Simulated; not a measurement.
# As4Ca2Zn4, PBE with spin-orbit coupling: a self-consistent calculation at fixed positions

Program: an electronic-structure code (development build), plane waves with its own PAW datasets. The cell is strained, with displaced atoms. It was generated, and needn't be a real material.

## Input

Lengths are in Å, energies in eV and positions fractional. Keys for the starting density, mixing and convergence are left out.

```yaml
crystal:
  lattice:
    - [6.225027, 3.598516, 0.003481]
    - [-2.113664, 3.665469, 0.082275]
    - [-0.066355, 0.121702, 7.202131]
  atoms:
    - { symbol: As, position: [0.159653, 0.509319, 0.264126] }
    - { symbol: As, position: [0.669475, 0.001958, 0.263967] }
    - { symbol: As, position: [0.325447, 0.006923, 0.747867] }
    - { symbol: As, position: [0.83692, 0.500429, 0.746719] }
    - { symbol: Ca, position: [0.004784, 0.002973, 0.011939] }
    - { symbol: Ca, position: [0.496124, 0.496464, 0.996543] }
    - { symbol: Zn, position: [0.175988, 0.504663, 0.620613] }
    - { symbol: Zn, position: [0.669671, 0.98428, 0.631579] }
    - { symbol: Zn, position: [0.342231, 0.999976, 0.372842] }
    - { symbol: Zn, position: [0.838235, 0.487368, 0.35831] }
kpoints:
  mp_grid: { grid: [3, 4, 3], shift: [0.5, 0.0, 0.0] }
magnetization:
  noncollinear: true
  spin_orbit: true
scf:
  occupations: { method: fermi_dirac }
hamiltonian:
  pseudopotentials: { kind: paw_fr }
  xc: pbe
basis:
  ecutwfc: 420
```

## Result

- Free energy: -36341.5517 eV per cell, -3634.1552 eV per atom (its zero depends on the PAW datasets)
- Energy extrapolated to zero smearing: -36341.5503 eV per cell
- Valence electrons: 128
- k-points at the start of the run: 19
- Spin: spinor wavefunctions, with every site's spin moment under 0.01 μB

Electrons near each atom are the smooth valence density's integral over a sphere (radii in Å: As 1.40, Ca 1.40, Zn 1.40). The spheres may overlap, only waves up to 11 Å⁻¹ are summed, and the values aren't ionic charges.

| Atom | Electrons |
|---|---|
| As 1 | 14.26 |
| As 2 | 14.24 |
| As 3 | 14.21 |
| As 4 | 14.17 |
| Ca 5 | 8.43 |
| Ca 6 | 8.40 |
| Zn 7 | 11.27 |
| Zn 8 | 11.21 |
| Zn 9 | 11.22 |
| Zn 10 | 11.30 |

Long-wave Fourier components of the smooth valence density, as its integral over the cell times exp(-iG·r), in electrons:

| h k l | d, Å | Re | Im |
|---|---|---|---|
| 0 0 1 | 7.198 | -15.8 | -1.09 |
| 1 0 0 | 7.190 | 1.00 | -0.56 |
| 1 0 1 | 5.089 | 1.56 | -0.72 |
| 1 0 -1 | 5.085 | -0.76 | 1.85 |
| 0 1 0 | 4.229 | 0.01 | 0.25 |
| 0 1 1 | 3.709 | -0.54 | -0.37 |
| 1 1 0 | 3.647 | -28.0 | 0.39 |
| 1 -1 0 | 3.643 | -28.6 | 0.39 |
| 0 0 2 | 3.599 | -34.4 | 2.34 |
| 2 0 0 | 3.595 | -27.9 | 0.79 |
| 0 1 -1 | 3.586 | 0.36 | -0.95 |
| 1 1 1 | 3.298 | 40.0 | -2.60 |
| 1 -1 -1 | 3.295 | 10.5 | -6.16 |
| 1 0 2 | 3.220 | -1.61 | -3.80 |

This state isn't known to be the ground state.
